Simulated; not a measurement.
# BeO6MoBa2, a composed functional: a self-consistent calculation at fixed positions

Program: an electronic-structure code (development build), plane waves with its own PAW datasets. The cell is a known structure type with other elements put in, at an estimated volume. It was generated, and needn't be a real material.

## Input

Lengths are in Å, energies in eV and positions fractional. Keys for the starting density, mixing and convergence are left out.

```yaml
crystal:
  lattice:
    - [0.0, 5.69582504, 0.0]
    - [5.69582504, 0.0, 0.0]
    - [2.84791252, 2.84791252, -4.04173086]
  atoms:
    - { symbol: Be, position: [0.5, 0.5, 0.0] }
    - { symbol: O, position: [0.232, 0.232, 0.536] }
    - { symbol: O, position: [0.768, 0.768, 0.464] }
    - { symbol: Mo, position: [0.0, 0.0, 0.0] }
    - { symbol: Ba, position: [0.75, 0.25, 0.5] }
    - { symbol: Ba, position: [0.25, 0.75, 0.5] }
    - { symbol: O, position: [0.2341, 0.2341, 0.0] }
    - { symbol: O, position: [0.2341, 0.7659, 0.0] }
    - { symbol: O, position: [0.7659, 0.7659, 0.0] }
    - { symbol: O, position: [0.7659, 0.2341, 0.0] }
kpoints:
  mp_grid: { grid: [4, 4, 5], shift: [0.5, 0.5, 0.0] }
magnetization:
  spin_polarized: false
scf:
  occupations: { method: fermi_dirac }
  lower_state_search: "off"
hamiltonian:
  pseudopotentials: { kind: paw }
  xc: { exchange: rpw86, correlation: pbe }
basis:
  ecutwfc: 420
```

## Result

- Free energy: -20550.2701 eV per cell, -2055.0270 eV per atom (its zero depends on the PAW datasets)
- Energy extrapolated to zero smearing: -20550.2701 eV per cell
- Valence electrons: 72
- k-points at the start of the run: 26
- Spin: not polarised

Electrons near each atom are the smooth valence density's integral over a sphere (radii in Å: Be 1.31, O 0.95, Mo 1.40, Ba 1.40). The spheres may overlap, only waves up to 11 Å⁻¹ are summed, and the values aren't ionic charges.

| Atom | Electrons |
|---|---|
| Be 1 | 1.36 |
| O 2 | 5.74 |
| O 3 | 5.74 |
| Mo 4 | 14.15 |
| Ba 5 | 7.41 |
| Ba 6 | 7.41 |
| O 7 | 5.74 |
| O 8 | 5.74 |
| O 9 | 5.74 |
| O 10 | 5.74 |

Long-wave Fourier components of the smooth valence density, as its integral over the cell times exp(-iG·r), in electrons:

| h k l | d, Å | Re | Im |
|---|---|---|---|
| 0 1 0 | 4.656 | 12.8 | 0.00 |
| 0 1 1 | 4.656 | 12.8 | 0.00 |
| 1 0 0 | 4.656 | 12.8 | 0.00 |
| 1 0 1 | 4.656 | 12.8 | 0.00 |
| 0 0 1 | 4.042 | 10.3 | 0.00 |
| 1 1 1 | 4.028 | 10.3 | 0.00 |
| 1 -1 0 | 4.028 | 10.3 | 0.00 |
| 1 1 0 | 2.853 | 5.23 | 0.00 |
| 1 1 2 | 2.853 | 5.23 | 0.00 |
| 1 -1 1 | 2.853 | 5.23 | 0.00 |
| 1 -1 -1 | 2.853 | 5.23 | 0.00 |
| 0 2 1 | 2.848 | 5.15 | 0.00 |
| 2 0 1 | 2.848 | 5.15 | 0.00 |
| 0 1 2 | 2.436 | 4.70 | 0.00 |

This state isn't known to be the ground state.
